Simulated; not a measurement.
# CoSc, a composed functional: a self-consistent calculation at fixed positions

Program: an electronic-structure code (development build), plane waves with its own PAW datasets. The cell matches entry 1523971 of the Crystallography Open Database, at 0.960 times its volume per atom.

## Input

Lengths are in Å, energies in eV and positions fractional. Keys for the starting density, mixing and convergence are left out.

```yaml
crystal:
  lattice:
    - [3.10291429, 0.0, 0.0]
    - [0.0, 3.10291429, 0.0]
    - [0.0, 0.0, 3.10291429]
  atoms:
    - { symbol: Co, position: [0.0, 0.0, 0.0], spin: 3.0 }
    - { symbol: Sc, position: [0.5, 0.5, 0.5], spin: 0.0 }
kpoints:
  mp_grid: { grid: [6, 6, 6], shift: [0, 0, 0] }
magnetization:
  spin_polarized: true
scf:
  occupations: { method: fermi_dirac }
hamiltonian:
  pseudopotentials: { kind: paw }
  xc: { exchange: pbe, correlation: pbe, exx: { coeff: 0.392 } }
basis:
  ecutwfc: 420
```

## Result

- Free energy: -7261.0184 eV per cell, -3630.5092 eV per atom (its zero depends on the PAW datasets)
- Energy extrapolated to zero smearing: -7261.0159 eV per cell
- Valence electrons: 28
- k-points at the start of the run: 20
- Spin: collinear
- Total spin moment of the cell: about 0.2 μB

Electrons near each atom are the smooth valence density's integral over a sphere (radii in Å: Co 1.39, Sc 1.40). The spheres may overlap, only waves up to 11 Å⁻¹ are summed, and the values aren't ionic charges. The spin moments are the program's own, from other spheres that don't overlap.

| Atom | Electrons | Spin moment, μB |
|---|---|---|
| Co 1 | 16.79 | 1.63 |
| Sc 2 | 9.67 | -0.59 |

Long-wave Fourier components of the smooth valence density, as its integral over the cell times exp(-iG·r), in electrons:

| h k l | d, Å | Re | Im |
|---|---|---|---|
| 0 0 1 | 3.103 | 6.40 | 0.00 |
| 0 1 0 | 3.103 | 6.40 | 0.00 |
| 1 0 0 | 3.103 | 6.40 | 0.00 |
| 0 1 1 | 2.194 | 14.9 | 0.00 |
| 0 1 -1 | 2.194 | 14.9 | 0.00 |
| 1 0 1 | 2.194 | 14.9 | 0.00 |
| 1 0 -1 | 2.194 | 14.9 | 0.00 |
| 1 1 0 | 2.194 | 14.9 | 0.00 |
| 1 -1 0 | 2.194 | 14.9 | 0.00 |
| 1 1 1 | 1.792 | 5.21 | 0.00 |
| 1 1 -1 | 1.792 | 5.21 | 0.00 |
| 1 -1 1 | 1.792 | 5.21 | 0.00 |
| 1 -1 -1 | 1.792 | 5.21 | 0.00 |
| 0 0 2 | 1.552 | 9.94 | 0.00 |

This state isn't known to be the ground state.
